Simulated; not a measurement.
# Sr2VO4Co4Ge4Ga2, PBE: a self-consistent calculation at fixed positions

Program: an electronic-structure code (development build), plane waves with its own PAW datasets. The cell is a stack of two films. It was generated, and needn't be a real material.

## Input

Lengths are in Å, energies in eV and positions fractional. Keys for the starting density, mixing and convergence are left out.

```yaml
crystal:
  lattice:
    - [3.86616, -0.003003, -0.004338]
    - [-0.003003, 3.870669, -0.002659]
    - [-0.018916, -0.011593, 16.874501]
  atoms:
    - { symbol: Sr, position: [0.387844, 0.368951, 0.292039] }
    - { symbol: Sr, position: [0.399761, 0.427978, 0.075446] }
    - { symbol: V, position: [0.917806, 0.94339, 0.178137] }
    - { symbol: O, position: [0.414017, 0.951898, 0.191032] }
    - { symbol: O, position: [0.947123, 0.370822, 0.185211] }
    - { symbol: O, position: [0.883717, 0.946487, 0.062792] }
    - { symbol: O, position: [0.903287, 0.934056, 0.295242] }
    - { symbol: Co, position: [0.286428, 0.510744, 0.511228] }
    - { symbol: Co, position: [0.797267, 0.990553, 0.787795] }
    - { symbol: Co, position: [0.815665, 0.974977, 0.495523] }
    - { symbol: Co, position: [0.297329, 0.458745, 0.803092] }
    - { symbol: Ge, position: [0.80418, 0.415645, 0.431215] }
    - { symbol: Ge, position: [0.275511, 0.947774, 0.747097] }
    - { symbol: Ge, position: [0.274358, 0.035111, 0.592715] }
    - { symbol: Ge, position: [0.819828, 0.439333, 0.880512] }
    - { symbol: Ga, position: [0.81509, 0.439199, 0.663815] }
    - { symbol: Ga, position: [0.232973, 0.959913, 0.952637] }
kpoints:
  mp_grid: { grid: [5, 5, 1], shift: [0.0, 0.0, 0.5] }
magnetization:
  spin_polarized: false
scf:
  occupations: { method: fermi_dirac }
  lower_state_search: "off"
hamiltonian:
  pseudopotentials: { kind: paw }
  xc: pbe
basis:
  ecutwfc: 420
```

## Result

- Free energy: -57523.7803 eV per cell, -3383.7518 eV per atom (its zero depends on the PAW datasets)
- Energy extrapolated to zero smearing: -57523.5991 eV per cell
- Valence electrons: 207
- k-points at the start of the run: 13
- Spin: not polarised

Electrons near each atom are the smooth valence density's integral over a sphere (radii in Å: Sr 1.40, V 1.40, O 0.95, Co 1.39, Ge 1.40, Ga 1.40). The spheres may overlap, only waves up to 11 Å⁻¹ are summed, and the values aren't ionic charges.

| Atom | Electrons |
|---|---|
| Sr 1 | 8.17 |
| Sr 2 | 8.14 |
| V 3 | 13.79 |
| O 4 | 5.75 |
| O 5 | 5.83 |
| O 6 | 5.62 |
| O 7 | 5.59 |
| Co 8 | 16.80 |
| Co 9 | 17.43 |
| Co 10 | 16.96 |
| Co 11 | 17.28 |
| Ge 12 | 13.49 |
| Ge 13 | 14.19 |
| Ge 14 | 13.17 |
| Ge 15 | 13.14 |
| Ga 16 | 11.83 |
| Ga 17 | 11.86 |

Long-wave Fourier components of the smooth valence density, as its integral over the cell times exp(-iG·r), in electrons:

| h k l | d, Å | Re | Im |
|---|---|---|---|
| 0 0 1 | 16.875 | -12.7 | 28.4 |
| 0 0 2 | 8.437 | -8.03 | 1.56 |
| 0 0 3 | 5.625 | -51.5 | -7.97 |
| 0 0 4 | 4.219 | 29.8 | -5.96 |
| 0 1 0 | 3.871 | 12.6 | -11.6 |
| 1 0 0 | 3.866 | 19.8 | -0.32 |
| 0 1 -1 | 3.774 | 7.35 | 6.53 |
| 0 1 1 | 3.772 | 10.6 | 2.55 |
| 1 0 -1 | 3.770 | -11.5 | -1.63 |
| 1 0 1 | 3.767 | 13.0 | -10.0 |
| 0 1 -2 | 3.520 | -12.9 | 20.2 |
| 1 0 -2 | 3.518 | 10.9 | -2.07 |
| 0 1 2 | 3.516 | -4.56 | -16.7 |
| 1 0 2 | 3.512 | -11.2 | -1.55 |

This state isn't known to be the ground state.
